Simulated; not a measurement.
# Gd4O4, PBE: a self-consistent calculation at fixed positions

Program: an electronic-structure code (development build), plane waves with its own PAW datasets. The cell is strained, with displaced atoms. It was generated, and needn't be a real material.

## Input

Lengths are in Å, energies in eV and positions fractional. Keys for the starting density, mixing and convergence are left out.

```yaml
crystal:
  lattice:
    - [-2.767584, 5.418044, 2.670112]
    - [2.642072, -2.747023, 5.290713]
    - [2.555596, 2.614531, -0.023008]
  atoms:
    - { symbol: Gd, position: [0.989897, 0.981935, 0.012814] }
    - { symbol: Gd, position: [0.999723, 0.489501, 0.458968] }
    - { symbol: Gd, position: [0.475099, 0.751646, 0.770308] }
    - { symbol: Gd, position: [0.527584, 0.245326, 0.259175] }
    - { symbol: O, position: [0.134487, 0.192408, 0.407702] }
    - { symbol: O, position: [0.126037, 0.698886, 0.917646] }
    - { symbol: O, position: [0.604739, 0.9402, 0.249237] }
    - { symbol: O, position: [0.592608, 0.431418, 0.724555] }
kpoints:
  mp_grid: { grid: [3, 3, 5], shift: [0.0, 0.0, 0.0] }
magnetization:
  spin_polarized: false
scf:
  occupations: { method: gaussian, width: 0.0261 }
  lower_state_search: "off"
hamiltonian:
  pseudopotentials: { kind: paw }
  xc: pbe
basis:
  ecutwfc: 420
```

## Result

- Free energy: -39581.5054 eV per cell, -4947.6882 eV per atom (its zero depends on the PAW datasets)
- Energy extrapolated to zero smearing: -39581.5054 eV per cell
- Valence electrons: 96
- k-points at the start of the run: 23
- Spin: not polarised

Electrons near each atom are the smooth valence density's integral over a sphere (radii in Å: Gd 1.40, O 0.95). The spheres may overlap, only waves up to 11 Å⁻¹ are summed, and the values aren't ionic charges.

| Atom | Electrons |
|---|---|
| Gd 1 | 16.02 |
| Gd 2 | 15.99 |
| Gd 3 | 16.10 |
| Gd 4 | 16.15 |
| O 5 | 5.64 |
| O 6 | 5.73 |
| O 7 | 5.73 |
| O 8 | 5.69 |

Long-wave Fourier components of the smooth valence density, as its integral over the cell times exp(-iG·r), in electrons:

| h k l | d, Å | Re | Im |
|---|---|---|---|
| 0 1 0 | 6.403 | 0.90 | 0.49 |
| 1 0 0 | 6.247 | -1.11 | -0.41 |
| 1 -1 0 | 4.961 | -4.93 | -0.11 |
| 1 1 0 | 4.103 | 3.73 | 2.11 |
| 1 0 1 | 3.518 | 4.44 | -4.23 |
| 0 0 1 | 3.498 | 0.59 | -4.41 |
| 0 2 0 | 3.201 | -1.22 | 4.43 |
| 1 -1 1 | 3.183 | 2.27 | 0.96 |
| 2 0 0 | 3.123 | 45.0 | -17.0 |
| 0 1 1 | 3.113 | -3.40 | 3.28 |
| 1 -2 0 | 3.095 | 40.8 | 14.6 |
| 2 -1 0 | 3.041 | 6.65 | 0.03 |
| 0 1 -1 | 3.028 | 41.2 | 19.8 |
| 1 1 1 | 2.993 | 42.1 | 20.4 |

A later search on this cell and these settings reached a state 2.2 meV per atom lower, so the state above isn't the ground state.
